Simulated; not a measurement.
# BiEr, PBEsol: a self-consistent calculation at fixed positions

Program: an electronic-structure code (development build), plane waves with its own PAW datasets. The cell is a known structure type with other elements put in, then strained and with its atoms displaced. It was generated, and needn't be a real material.

## Input

Lengths are in Å, energies in eV and positions fractional. Keys for the starting density, mixing and convergence are left out.

```yaml
crystal:
  lattice:
    - [3.842806, 0.000283, -0.003044]
    - [0.000283, 3.846694, -0.001451]
    - [-0.003044, -0.001451, 3.849288]
  atoms:
    - { symbol: Bi, position: [0.058084, 0.017111, 0.093642] }
    - { symbol: Er, position: [0.453104, 0.571512, 0.534334] }
  symmetry: { detect: false, time_reversal: true }
kpoints:
  mp_grid: { grid: [5, 5, 5], shift: [0.0, 0.0, 0.0] }
magnetization:
  spin_polarized: true
scf:
  occupations: { method: tetrahedron }
  lower_state_search: "off"
hamiltonian:
  pseudopotentials: { kind: paw }
  xc: pbesol
basis:
  ecutwfc: 420
```

## Result

- Free energy: -24216.5377 eV per cell, -12108.2688 eV per atom (its zero depends on the PAW datasets)
- Valence electrons: 37
- k-points at the start of the run: 63
- Spin: collinear
- Total spin moment of the cell: about 2.6 μB

Electrons near each atom are the smooth valence density's integral over a sphere (radii in Å: Bi 1.40, Er 1.40). The spheres may overlap, only waves up to 11 Å⁻¹ are summed, and the values aren't ionic charges. The spin moments are the program's own, from other spheres that don't overlap.

| Atom | Electrons | Spin moment, μB |
|---|---|---|
| Bi 1 | 13.04 | 0.03 |
| Er 2 | 19.99 | 2.49 |

Long-wave Fourier components of the smooth valence density, as its integral over the cell times exp(-iG·r), in electrons:

| h k l | d, Å | Re | Im |
|---|---|---|---|
| 0 0 1 | 3.849 | -7.92 | -2.02 |
| 0 1 0 | 3.847 | -5.01 | 6.17 |
| 1 0 0 | 3.843 | -6.56 | -8.44 |
| 0 1 -1 | 2.722 | 19.4 | 0.09 |
| 1 0 -1 | 2.722 | 18.7 | 8.20 |
| 0 1 1 | 2.720 | 16.1 | -12.9 |
| 1 1 0 | 2.719 | 19.7 | -5.28 |
| 1 -1 0 | 2.718 | 16.7 | 7.41 |
| 1 0 1 | 2.717 | 17.6 | -4.62 |
| 1 1 -1 | 2.223 | -6.31 | -0.12 |
| 1 -1 -1 | 2.221 | -1.71 | -7.71 |
| 1 -1 1 | 2.220 | -6.55 | -9.62 |
| 1 1 1 | 2.219 | -8.17 | -0.33 |
| 0 0 2 | 1.925 | 10.4 | -7.75 |

This state isn't known to be the ground state. An open f shell has many self-consistent states, and a run often ends in a higher one.
